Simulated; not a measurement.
# Au6Pb2, r2SCAN: a self-consistent calculation at fixed positions

Program: an electronic-structure code (development build), plane waves with its own PAW datasets. The cell is a known structure type with other elements put in, at an estimated volume. It was generated, and needn't be a real material.

## Input

Lengths are in Å, energies in eV and positions fractional. Keys for the starting density, mixing and convergence are left out.

```yaml
crystal:
  lattice:
    - [0.0, 0.0, 6.802198]
    - [5.591307, -3.930255, 3.401099]
    - [5.591307, 3.930255, -3.401099]
  atoms:
    - { symbol: Au, position: [0.0, 0.5, 0.5] }
    - { symbol: Au, position: [0.5, 0.0, 0.5] }
    - { symbol: Au, position: [0.0, 0.0, 0.5] }
    - { symbol: Au, position: [0.5, 0.5, 0.0] }
    - { symbol: Au, position: [0.0, 0.5, 0.0] }
    - { symbol: Pb, position: [0.5, 0.0, 0.0] }
    - { symbol: Pb, position: [0.0, 0.0, 0.0] }
    - { symbol: Au, position: [0.5, 0.5, 0.5] }
kpoints:
  mp_grid: { grid: [4, 3, 3], shift: [0.5, 0.5, 0.5] }
magnetization:
  spin_polarized: false
scf:
  occupations: { method: fermi_dirac }
  lower_state_search: "off"
hamiltonian:
  pseudopotentials: { kind: paw }
  xc: r2scan
basis:
  ecutwfc: 500
```

## Result

- Free energy: -102812.8499 eV per cell, -12851.6062 eV per atom (its zero depends on the PAW datasets)
- Energy extrapolated to zero smearing: -102812.7515 eV per cell
- Valence electrons: 142
- k-points at the start of the run: 12
- Spin: not polarised

Electrons near each atom are the smooth valence density's integral over a sphere (radii in Å: Au 1.40, Pb 1.40). The spheres may overlap, only waves up to 11 Å⁻¹ are summed, and the values aren't ionic charges.

| Atom | Electrons |
|---|---|
| Au 1 | 17.51 |
| Au 2 | 17.54 |
| Au 3 | 17.54 |
| Au 4 | 17.54 |
| Au 5 | 17.54 |
| Pb 6 | 11.75 |
| Pb 7 | 11.75 |
| Au 8 | 17.51 |

Long-wave Fourier components of the smooth valence density, as its integral over the cell times exp(-iG·r), in electrons:

| h k l | d, Å | Re | Im |
|---|---|---|---|
| 0 0 1 | 6.431 | -10.5 | 0.00 |
| 0 1 0 | 6.431 | -10.5 | 0.00 |
| 0 1 1 | 5.591 | -10.5 | 0.00 |
| 0 1 -1 | 3.930 | -9.77 | 0.00 |
| 2 1 -1 | 3.401 | -9.48 | 0.00 |
| 0 1 2 | 3.368 | -9.13 | 0.00 |
| 0 2 1 | 3.368 | -9.13 | 0.00 |
| 0 0 2 | 3.215 | 90.5 | 0.00 |
| 0 2 0 | 3.215 | 90.5 | 0.00 |
| 2 0 -1 | 3.006 | -8.82 | 0.00 |
| 2 1 0 | 3.006 | -8.82 | 0.00 |
| 2 1 -2 | 3.006 | -8.80 | 0.00 |
| 2 2 -1 | 3.006 | -8.80 | 0.00 |
| 2 2 0 | 2.906 | 82.8 | 0.00 |

This state isn't known to be the ground state.
